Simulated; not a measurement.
# Ga4Se4, r2SCAN: a self-consistent calculation at fixed positions

Program: an electronic-structure code (development build), plane waves with its own PAW datasets. The cell is a known structure type with other elements put in, at an estimated volume. It was generated, and needn't be a real material.

## Input

Lengths are in Å, energies in eV and positions fractional. Keys for the starting density, mixing and convergence are left out.

```yaml
crystal:
  lattice:
    - [1.858199, 3.218494, 0.0]
    - [-1.858199, 3.218494, 0.0]
    - [0.0, 0.0, 16.068108]
  atoms:
    - { symbol: Ga, position: [0.33333, 0.33334, 0.17] }
    - { symbol: Ga, position: [0.66666, 0.66667, 0.67] }
    - { symbol: Ga, position: [0.33333, 0.33334, 0.33] }
    - { symbol: Ga, position: [0.66667, 0.66667, 0.83] }
    - { symbol: Se, position: [0.33333, 0.33334, 0.6] }
    - { symbol: Se, position: [0.66666, 0.66667, 0.1] }
    - { symbol: Se, position: [0.33333, 0.33334, 0.9] }
    - { symbol: Se, position: [0.66667, 0.66667, 0.4] }
kpoints:
  mp_grid: { grid: [6, 6, 2], shift: [0.0, 0.0, 0.0] }
magnetization:
  spin_polarized: false
scf:
  occupations: { method: gaussian, width: 0.0125 }
  lower_state_search: "off"
hamiltonian:
  pseudopotentials: { kind: paw }
  xc: r2scan
basis:
  ecutwfc: 500
```

## Result

- Free energy: -37078.8740 eV per cell, -4634.8593 eV per atom (its zero depends on the PAW datasets)
- Energy extrapolated to zero smearing: -37078.8740 eV per cell
- Valence electrons: 116
- k-points at the start of the run: 14
- Spin: not polarised

Electrons near each atom are the smooth valence density's integral over a sphere (radii in Å: Ga 1.40, Se 1.40). The spheres may overlap, only waves up to 11 Å⁻¹ are summed, and the values aren't ionic charges.

| Atom | Electrons |
|---|---|
| Ga 1 | 12.13 |
| Ga 2 | 12.13 |
| Ga 3 | 12.13 |
| Ga 4 | 12.13 |
| Se 5 | 15.18 |
| Se 6 | 15.18 |
| Se 7 | 15.18 |
| Se 8 | 15.18 |

Long-wave Fourier components of the smooth valence density, as its integral over the cell times exp(-iG·r), in electrons:

| h k l | d, Å | Re | Im |
|---|---|---|---|
| 0 0 2 | 8.034 | -7.47 | 0.00 |
| 0 0 4 | 4.017 | -58.3 | 0.00 |
| 1 0 0 | 3.219 | -41.8 | 0.00 |
| 0 1 0 | 3.219 | -41.8 | 0.00 |
| 1 1 0 | 3.219 | -41.8 | 0.00 |
| 1 0 1 | 3.156 | -5.32 | 0.00 |
| 1 0 -1 | 3.156 | 5.32 | 0.00 |
| 0 1 1 | 3.156 | -5.32 | 0.00 |
| 0 1 -1 | 3.156 | 5.32 | 0.00 |
| 1 1 1 | 3.156 | 5.32 | 0.00 |
| 1 1 -1 | 3.156 | -5.32 | 0.00 |
| 0 1 2 | 2.988 | 3.12 | 0.00 |
| 0 1 -2 | 2.988 | 3.12 | 0.00 |
| 1 0 2 | 2.988 | 3.12 | 0.00 |

This state isn't known to be the ground state.
